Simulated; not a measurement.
# Sc4Ru4, a composed functional: a self-consistent calculation at fixed positions

Program: an electronic-structure code (development build), plane waves with its own PAW datasets. The cell is strained, with displaced atoms. It was generated, and needn't be a real material.

## Input

Lengths are in Å, energies in eV and positions fractional. Keys for the starting density, mixing and convergence are left out.

```yaml
crystal:
  lattice:
    - [3.241488, 3.199381, -3.216268]
    - [-3.26914, 3.195778, 3.185012]
    - [3.233213, -0.029454, 3.178539]
  atoms:
    - { symbol: Sc, position: [0.24094, 0.254272, 0.514291] }
    - { symbol: Sc, position: [0.740869, 0.729926, 0.506325] }
    - { symbol: Sc, position: [0.51844, 0.998104, 0.00439] }
    - { symbol: Sc, position: [0.000204, 0.494178, 0.003405] }
    - { symbol: Ru, position: [0.981336, 0.99577, 0.983901] }
    - { symbol: Ru, position: [0.505604, 0.507473, 0.022916] }
    - { symbol: Ru, position: [0.750708, 0.258883, 0.474056] }
    - { symbol: Ru, position: [0.227254, 0.747141, 0.477417] }
kpoints:
  mp_grid: { grid: [4, 4, 4], shift: [0.0, 0.5, 0.0] }
magnetization:
  spin_polarized: false
scf:
  occupations: { method: fermi_dirac }
  lower_state_search: "off"
hamiltonian:
  pseudopotentials: { kind: paw }
  xc: { exchange: { b88: 0.16, pbe: 0.84 }, correlation: vwn5 }
basis:
  ecutwfc: 420
```

## Result

- Free energy: -32363.0645 eV per cell, -4045.3831 eV per atom (its zero depends on the PAW datasets)
- Energy extrapolated to zero smearing: -32362.9698 eV per cell
- Valence electrons: 108
- k-points at the start of the run: 32
- Spin: not polarised

Electrons near each atom are the smooth valence density's integral over a sphere (radii in Å: Sc 1.40, Ru 1.40). The spheres may overlap, only waves up to 11 Å⁻¹ are summed, and the values aren't ionic charges.

| Atom | Electrons |
|---|---|
| Sc 1 | 9.83 |
| Sc 2 | 9.94 |
| Sc 3 | 9.88 |
| Sc 4 | 9.92 |
| Ru 5 | 15.25 |
| Ru 6 | 15.27 |
| Ru 7 | 15.28 |
| Ru 8 | 15.24 |

Long-wave Fourier components of the smooth valence density, as its integral over the cell times exp(-iG·r), in electrons:

| h k l | d, Å | Re | Im |
|---|---|---|---|
| 1 0 0 | 5.240 | 1.97 | 3.24 |
| 0 1 0 | 5.235 | -2.36 | 0.73 |
| 1 -1 0 | 4.565 | 0.08 | 0.59 |
| 0 0 1 | 4.533 | 0.14 | -3.77 |
| 0 1 -1 | 3.462 | 1.80 | -2.14 |
| 1 0 -1 | 3.430 | -2.09 | -0.13 |
| 1 0 1 | 3.427 | -1.00 | 4.87 |
| 0 1 1 | 3.393 | 2.11 | 3.27 |
| 1 -1 1 | 3.244 | 13.7 | 7.90 |
| 1 1 0 | 3.197 | 14.2 | 0.69 |
| 1 -1 -1 | 3.189 | 14.2 | -0.02 |
| 2 -1 0 | 2.749 | -1.42 | 0.63 |
| 1 -2 0 | 2.747 | -1.75 | 0.51 |
| 1 1 -1 | 2.629 | 0.04 | 4.65 |

This state isn't known to be the ground state.
